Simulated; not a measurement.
# H2Al2Sr, PBE: a self-consistent calculation at fixed positions

Program: an electronic-structure code (development build), plane waves with its own PAW datasets. The cell is strained, with displaced atoms. It was generated, and needn't be a real material.

## Input

Lengths are in Å, energies in eV and positions fractional. Keys for the starting density, mixing and convergence are left out.

```yaml
crystal:
  lattice:
    - [2.169153, 3.877904, 0.065864]
    - [-2.229931, 3.912995, 0.071694]
    - [-0.006083, 0.082861, 4.659359]
  atoms:
    - { symbol: H, position: [0.342176, 0.320419, 0.096532] }
    - { symbol: H, position: [0.65944, 0.672553, 0.910302] }
    - { symbol: Al, position: [0.338774, 0.332373, 0.459082] }
    - { symbol: Al, position: [0.662297, 0.672424, 0.544101] }
    - { symbol: Sr, position: [0.006983, 0.00093, 7.6e-05] }
kpoints:
  mp_grid: { grid: [5, 5, 4], shift: [0.0, 0.5, 0.5] }
magnetization:
  spin_polarized: false
scf:
  occupations: { method: fermi_dirac }
  lower_state_search: "off"
hamiltonian:
  pseudopotentials: { kind: paw }
  xc: pbe
basis:
  ecutwfc: 420
```

## Result

- Free energy: -4652.4140 eV per cell, -930.4828 eV per atom (its zero depends on the PAW datasets)
- Energy extrapolated to zero smearing: -4652.4086 eV per cell
- Valence electrons: 18
- k-points at the start of the run: 50
- Spin: not polarised

Electrons near each atom are the smooth valence density's integral over a sphere (radii in Å: H 0.66, Al 1.40, Sr 1.40). The spheres may overlap, only waves up to 11 Å⁻¹ are summed, and the values aren't ionic charges.

| Atom | Electrons |
|---|---|
| H 1 | 0.68 |
| H 2 | 0.67 |
| Al 3 | 2.27 |
| Al 4 | 2.26 |
| Sr 5 | 8.05 |

Long-wave Fourier components of the smooth valence density, as its integral over the cell times exp(-iG·r), in electrons:

| h k l | d, Å | Re | Im |
|---|---|---|---|
| 0 0 1 | 4.657 | 5.19 | 0.00 |
| 1 1 0 | 3.893 | 4.00 | -0.30 |
| 0 1 0 | 3.856 | 4.12 | -0.04 |
| 1 0 0 | 3.804 | 3.82 | -0.25 |
| 1 1 1 | 3.040 | 5.58 | -0.26 |
| 0 1 1 | 2.999 | 3.55 | -0.03 |
| 1 0 1 | 2.969 | 3.47 | -0.17 |
| 0 1 -1 | 2.942 | 5.34 | -0.02 |
| 1 1 -1 | 2.936 | 3.39 | -0.27 |
| 1 0 -1 | 2.924 | 5.15 | -0.19 |
| 0 0 2 | 2.329 | 3.87 | -0.03 |
| 1 2 0 | 2.251 | 3.98 | -0.12 |
| 2 1 0 | 2.220 | 3.83 | -0.25 |
| 1 -1 0 | 2.199 | 3.75 | -0.14 |

This state isn't known to be the ground state.
